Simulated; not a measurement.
# H2Rh2Zr2, r2SCAN: a self-consistent calculation at fixed positions

Program: an electronic-structure code (development build), plane waves with its own PAW datasets. The cell is a known structure type with other elements put in, at an estimated volume. It was generated, and needn't be a real material.

## Input

Lengths are in Å, energies in eV and positions fractional. Keys for the starting density, mixing and convergence are left out.

```yaml
crystal:
  lattice:
    - [3.409238, 0.0, 0.0]
    - [1.704619, -5.221187, 0.0]
    - [0.0, 0.0, -4.113969]
  atoms:
    - { symbol: H, position: [0.2152, 0.5696, 0.75] }
    - { symbol: H, position: [0.7848, 0.4304, 0.25] }
    - { symbol: Rh, position: [0.571, 0.858, 0.75] }
    - { symbol: Rh, position: [0.429, 0.142, 0.25] }
    - { symbol: Zr, position: [0.86, 0.28, 0.75] }
    - { symbol: Zr, position: [0.14, 0.72, 0.25] }
kpoints:
  mp_grid: { grid: [6, 4, 5], shift: [0.5, 0.5, 0.0] }
magnetization:
  spin_polarized: false
scf:
  occupations: { method: fermi_dirac }
  lower_state_search: "off"
hamiltonian:
  pseudopotentials: { kind: paw }
  xc: r2scan
basis:
  ecutwfc: 500
```

## Result

- Free energy: -21255.8376 eV per cell, -3542.6396 eV per atom (its zero depends on the PAW datasets)
- Energy extrapolated to zero smearing: -21255.8053 eV per cell
- Valence electrons: 60
- k-points at the start of the run: 36
- Spin: not polarised

Electrons near each atom are the smooth valence density's integral over a sphere (radii in Å: H 0.66, Rh 1.40, Zr 1.40). The spheres may overlap, only waves up to 11 Å⁻¹ are summed, and the values aren't ionic charges.

| Atom | Electrons |
|---|---|
| H 1 | 0.67 |
| H 2 | 0.67 |
| Rh 3 | 16.66 |
| Rh 4 | 16.66 |
| Zr 5 | 10.12 |
| Zr 6 | 10.12 |

Long-wave Fourier components of the smooth valence density, as its integral over the cell times exp(-iG·r), in electrons:

| h k l | d, Å | Re | Im |
|---|---|---|---|
| 0 1 0 | 5.221 | 13.2 | 0.00 |
| 1 0 0 | 3.241 | -12.2 | 0.00 |
| 1 1 0 | 3.241 | -12.2 | 0.00 |
| 0 1 1 | 3.231 | -5.73 | 0.00 |
| 0 1 -1 | 3.231 | 5.73 | 0.00 |
| 0 2 0 | 2.611 | -12.4 | 0.00 |
| 1 0 1 | 2.546 | -14.0 | 0.00 |
| 1 0 -1 | 2.546 | 14.0 | 0.00 |
| 1 1 1 | 2.546 | 14.0 | 0.00 |
| 1 1 -1 | 2.546 | -14.0 | 0.00 |
| 1 2 0 | 2.436 | -12.4 | 0.00 |
| 1 -1 0 | 2.436 | -12.4 | 0.00 |
| 0 2 1 | 2.204 | -17.0 | 0.00 |
| 0 2 -1 | 2.204 | 17.0 | 0.00 |

This state isn't known to be the ground state.
